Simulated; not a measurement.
# Se4SnZnNi2, PBE with spin-orbit coupling: a self-consistent calculation at fixed positions

Program: an electronic-structure code (development build), plane waves with its own PAW datasets. The cell is a known structure type with other elements put in, then strained and with its atoms displaced. It was generated, and needn't be a real material.

## Input

Lengths are in Å, energies in eV and positions fractional. Keys for the starting density, mixing and convergence are left out.

```yaml
crystal:
  lattice:
    - [0.003374, 5.805758, -0.026932]
    - [5.726139, 0.003374, 0.001499]
    - [2.863292, 2.93089, -5.649195]
  atoms:
    - { symbol: Se, position: [0.402481, 0.403355, 0.724214] }
    - { symbol: Se, position: [0.592881, 0.120262, 0.275125] }
    - { symbol: Se, position: [0.885389, 0.869166, 0.722128] }
    - { symbol: Se, position: [0.124968, 0.595734, 0.280918] }
    - { symbol: Sn, position: [0.503872, 0.495833, 0.997333] }
    - { symbol: Zn, position: [0.000157, 0.002531, 0.998332] }
    - { symbol: Ni, position: [0.746418, 0.246382, 0.501433], spin: 2, spin_axis: [-0.35638, 0.93194, 0.06691] }
    - { symbol: Ni, position: [0.241009, 0.750447, 0.499209], spin: 2, spin_axis: [-0.35638, 0.93194, 0.06691] }
kpoints:
  mp_grid: { grid: [4, 4, 3], shift: [0.5, 0.5, 0.0] }
magnetization:
  noncollinear: true
  spin_orbit: true
scf:
  occupations: { method: fermi_dirac }
hamiltonian:
  pseudopotentials: { kind: paw_fr }
  xc: pbe
basis:
  ecutwfc: 420
```

## Result

- Free energy: -42904.1548 eV per cell, -5363.0194 eV per atom (its zero depends on the PAW datasets)
- Energy extrapolated to zero smearing: -42904.0668 eV per cell
- Valence electrons: 126
- k-points at the start of the run: 48
- Spin: spinor wavefunctions
- Total spin moment of the cell: about (-0.6, 1.5, 0.1) μB

Electrons near each atom are the smooth valence density's integral over a sphere (radii in Å: Se 1.40, Sn 1.40, Zn 1.40, Ni 1.38). The spheres may overlap, only waves up to 11 Å⁻¹ are summed, and the values aren't ionic charges. The spin moments are the program's own, under a smooth weight round each atom that overlaps its neighbours', so an atom can show some of a neighbour's spin and they needn't add up to the total.

| Atom | Electrons | Spin moment (x, y, z), μB |
|---|---|---|
| Se 1 | 15.14 | -0.02, 0.04, 0.00 |
| Se 2 | 15.15 | -0.02, 0.04, 0.00 |
| Se 3 | 15.16 | -0.02, 0.05, 0.00 |
| Se 4 | 15.13 | -0.02, 0.05, 0.00 |
| Sn 5 | 12.45 | 0.00, 0.00, 0.00 |
| Zn 6 | 10.98 | 0.00, 0.00, 0.00 |
| Ni 7 | 17.51 | -0.22, 0.61, 0.04 |
| Ni 8 | 17.66 | -0.20, 0.53, 0.04 |

Long-wave Fourier components of the smooth valence density, as its integral over the cell times exp(-iG·r), in electrons:

| h k l | d, Å | Re | Im |
|---|---|---|---|
| 0 0 1 | 5.636 | -20.5 | 0.40 |
| 1 0 1 | 5.181 | -4.88 | 1.41 |
| 1 0 0 | 5.142 | -2.94 | -0.71 |
| 0 1 0 | 5.106 | -3.67 | 0.14 |
| 0 1 1 | 5.104 | -4.04 | -1.73 |
| 1 1 1 | 4.079 | -10.6 | 0.01 |
| 1 -1 0 | 4.074 | -10.7 | -2.35 |
| 1 1 2 | 3.314 | 46.0 | -43.7 |
| 1 -1 1 | 3.313 | 47.3 | 45.9 |
| 1 1 0 | 3.295 | 45.4 | 46.1 |
| 1 -1 -1 | 3.291 | 44.7 | -44.4 |
| 1 0 2 | 3.168 | 5.00 | 0.88 |
| 0 1 -1 | 3.142 | 3.47 | -0.17 |
| 1 0 -1 | 3.141 | 2.48 | -0.16 |

This state isn't known to be the ground state.
